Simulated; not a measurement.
# NaCrS2, r2SCAN: a self-consistent calculation at fixed positions

Program: an electronic-structure code (development build), plane waves with its own PAW datasets. The cell is a known structure type with other elements put in, at an estimated volume. It was generated, and needn't be a real material.

## Input

Lengths are in Å, energies in eV and positions fractional. Keys for the starting density, mixing and convergence are left out.

```yaml
crystal:
  lattice:
    - [1.743442, 3.019724, 0.0]
    - [-1.743442, 3.019724, 0.0]
    - [0.0, -2.013149, 6.806474]
  atoms:
    - { symbol: Na, position: [0.156, 0.156, 0.468] }
    - { symbol: Cr, position: [0.0, 0.0, 0.0] }
    - { symbol: S, position: [0.2713, 0.2713, 0.8139] }
    - { symbol: S, position: [0.7341, 0.7341, 0.2023] }
kpoints:
  mp_grid: { grid: [6, 6, 3], shift: [0.5, 0.5, 0.5] }
magnetization:
  spin_polarized: false
scf:
  occupations: { method: fermi_dirac }
  lower_state_search: "off"
hamiltonian:
  pseudopotentials: { kind: paw }
  xc: r2scan
basis:
  ecutwfc: 500
```

## Result

- Free energy: -6685.3082 eV per cell, -1671.3270 eV per atom (its zero depends on the PAW datasets)
- Energy extrapolated to zero smearing: -6685.2112 eV per cell
- Valence electrons: 35
- k-points at the start of the run: 33
- Spin: not polarised

Electrons near each atom are the smooth valence density's integral over a sphere (radii in Å: Na 1.40, Cr 1.40, S 1.32). The spheres may overlap, only waves up to 11 Å⁻¹ are summed, and the values aren't ionic charges.

| Atom | Electrons |
|---|---|
| Na 1 | 8.50 |
| Cr 2 | 13.43 |
| S 3 | 5.49 |
| S 4 | 5.46 |

Long-wave Fourier components of the smooth valence density, as the integral over the cell of the density times exp(-iG·r), in electrons:

| h k l | d, Å | Re | Im |
|---|---|---|---|
| 0 0 1 | 6.806 | 8.21 | -1.83 |
| 0 0 2 | 3.403 | 11.4 | 3.25 |
| 1 1 -1 | 2.987 | 12.5 | 5.53 |
| 0 1 0 | 2.987 | 12.5 | -5.53 |
| 1 0 0 | 2.987 | 12.5 | -5.53 |
| 1 1 0 | 2.896 | 1.72 | -5.91 |
| 0 1 -1 | 2.896 | 1.72 | 5.91 |
| 1 0 -1 | 2.896 | 1.72 | 5.91 |
| 0 1 1 | 2.599 | 7.44 | 4.15 |
| 1 0 1 | 2.599 | 7.44 | 4.15 |
| 1 1 -2 | 2.599 | 7.44 | -4.15 |
| 1 1 1 | 2.428 | 7.32 | 6.09 |
| 0 1 -2 | 2.428 | 7.32 | -6.09 |
| 1 0 -2 | 2.428 | 7.32 | -6.09 |

This state isn't known to be the ground state. Spin polarisation was switched off, and a magnetic state may lie much lower.
